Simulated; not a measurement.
# B6Zr, r2SCAN: a self-consistent calculation at fixed positions

Program: an electronic-structure code (development build), plane waves with its own PAW datasets. The cell is a known structure type with other elements put in, at an estimated volume. It was generated, and needn't be a real material.

## Input

Lengths are in Å, energies in eV and positions fractional. Keys for the starting density, mixing and convergence are left out.

```yaml
crystal:
  lattice:
    - [3.818902, 0.0, 0.0]
    - [0.0, 3.818902, 0.0]
    - [0.0, 0.0, 3.818902]
  atoms:
    - { symbol: B, position: [0.197, 0.5, 0.5] }
    - { symbol: B, position: [0.5, 0.197, 0.5] }
    - { symbol: B, position: [0.803, 0.5, 0.5] }
    - { symbol: B, position: [0.5, 0.803, 0.5] }
    - { symbol: B, position: [0.5, 0.5, 0.197] }
    - { symbol: B, position: [0.5, 0.5, 0.803] }
    - { symbol: Zr, position: [0.0, 0.0, 0.0] }
kpoints:
  mp_grid: { grid: [5, 5, 5], shift: [0.5, 0.5, 0.5] }
magnetization:
  spin_polarized: false
scf:
  occupations: { method: fermi_dirac }
  lower_state_search: "off"
hamiltonian:
  pseudopotentials: { kind: paw }
  xc: r2scan
basis:
  ecutwfc: 500
```

## Result

- Free energy: -5133.6103 eV per cell, -733.3729 eV per atom (its zero depends on the PAW datasets)
- Energy extrapolated to zero smearing: -5133.6018 eV per cell
- Valence electrons: 30
- k-points at the start of the run: 10
- Spin: not polarised

Electrons near each atom are the smooth valence density's integral over a sphere (radii in Å: B 1.15, Zr 1.40). The spheres may overlap, only waves up to 11 Å⁻¹ are summed, and the values aren't ionic charges.

| Atom | Electrons |
|---|---|
| B 1 | 4.27 |
| B 2 | 4.27 |
| B 3 | 4.27 |
| B 4 | 4.27 |
| B 5 | 4.27 |
| B 6 | 4.27 |
| Zr 7 | 9.86 |

Long-wave Fourier components of the smooth valence density, as its integral over the cell times exp(-iG·r), in electrons:

| h k l | d, Å | Re | Im |
|---|---|---|---|
| 0 0 1 | 3.819 | 0.91 | 0.00 |
| 0 1 0 | 3.819 | 0.91 | 0.00 |
| 1 0 0 | 3.819 | 0.91 | 0.00 |
| 0 1 1 | 2.700 | 5.94 | 0.00 |
| 0 1 -1 | 2.700 | 5.94 | 0.00 |
| 1 0 1 | 2.700 | 5.94 | 0.00 |
| 1 0 -1 | 2.700 | 5.94 | 0.00 |
| 1 1 0 | 2.700 | 5.94 | 0.00 |
| 1 -1 0 | 2.700 | 5.94 | 0.00 |
| 1 1 1 | 2.205 | 5.43 | 0.00 |
| 1 1 -1 | 2.205 | 5.43 | 0.00 |
| 1 -1 1 | 2.205 | 5.43 | 0.00 |
| 1 -1 -1 | 2.205 | 5.43 | 0.00 |
| 0 0 2 | 1.909 | 4.25 | 0.00 |

This state isn't known to be the ground state.
